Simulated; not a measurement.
# Rh, PBE: a self-consistent calculation at fixed positions

Program: an electronic-structure code (development build), plane waves with its own PAW datasets. The system is an isolated atom, molecule or cluster in a periodic box.

## Input

Lengths are in Å, energies in eV and positions fractional. Keys for the starting density, mixing and convergence are left out.

```yaml
crystal:
  lattice:
    - [6.615805, 0.0, 0.0]
    - [0.0, 5.564912, 0.0]
    - [0.0, 0.0, 9.125122]
  atoms:
    - { symbol: Rh, position: [0.373025, 0.294426, 0.788] }
kpoints:
  mp_grid: { grid: [1, 1, 1], shift: [0.0, 0.0, 0.0] }
magnetization:
  spin_polarized: false
scf:
  occupations: { method: fermi_dirac }
  lower_state_search: "off"
hamiltonian:
  pseudopotentials: { kind: paw }
  xc: pbe
basis:
  ecutwfc: 420
```

## Result

- Free energy: -6397.0133 eV per cell, -6397.0133 eV per atom (its zero depends on the PAW datasets)
- Energy extrapolated to zero smearing: -6396.7801 eV per cell
- Valence electrons: 17
- k-points at the start of the run: 1
- Spin: not polarised

Electrons near each atom are the smooth valence density's integral over a sphere (radii in Å: Rh 1.40). The spheres may overlap, only waves up to 11 Å⁻¹ are summed, and the values aren't ionic charges.

| Atom | Electrons |
|---|---|
| Rh 1 | 15.73 |

Long-wave Fourier components of the smooth valence density, as its integral over the cell times exp(-iG·r), in electrons:

| h k l | d, Å | Re | Im |
|---|---|---|---|
| 0 0 1 | 9.125 | 3.80 | 15.6 |
| 1 0 0 | 6.616 | -10.7 | -10.9 |
| 0 1 0 | 5.565 | -4.03 | -14.0 |
| 1 0 1 | 5.356 | 7.71 | -12.3 |
| 1 0 -1 | 5.356 | -12.5 | 7.40 |
| 0 1 1 | 4.751 | 12.1 | -6.89 |
| 0 1 -1 | 4.751 | -13.9 | 0.56 |
| 0 0 2 | 4.563 | -12.3 | 6.35 |
| 1 1 0 | 4.259 | -6.60 | 11.6 |
| 1 -1 0 | 4.259 | 11.7 | -6.31 |
| 1 1 1 | 3.859 | -12.2 | -3.51 |
| 1 1 -1 | 3.859 | 9.24 | 8.73 |
| 1 -1 1 | 3.859 | 8.50 | 9.45 |
| 1 -1 -1 | 3.859 | -3.21 | -12.3 |

This state isn't known to be the ground state.
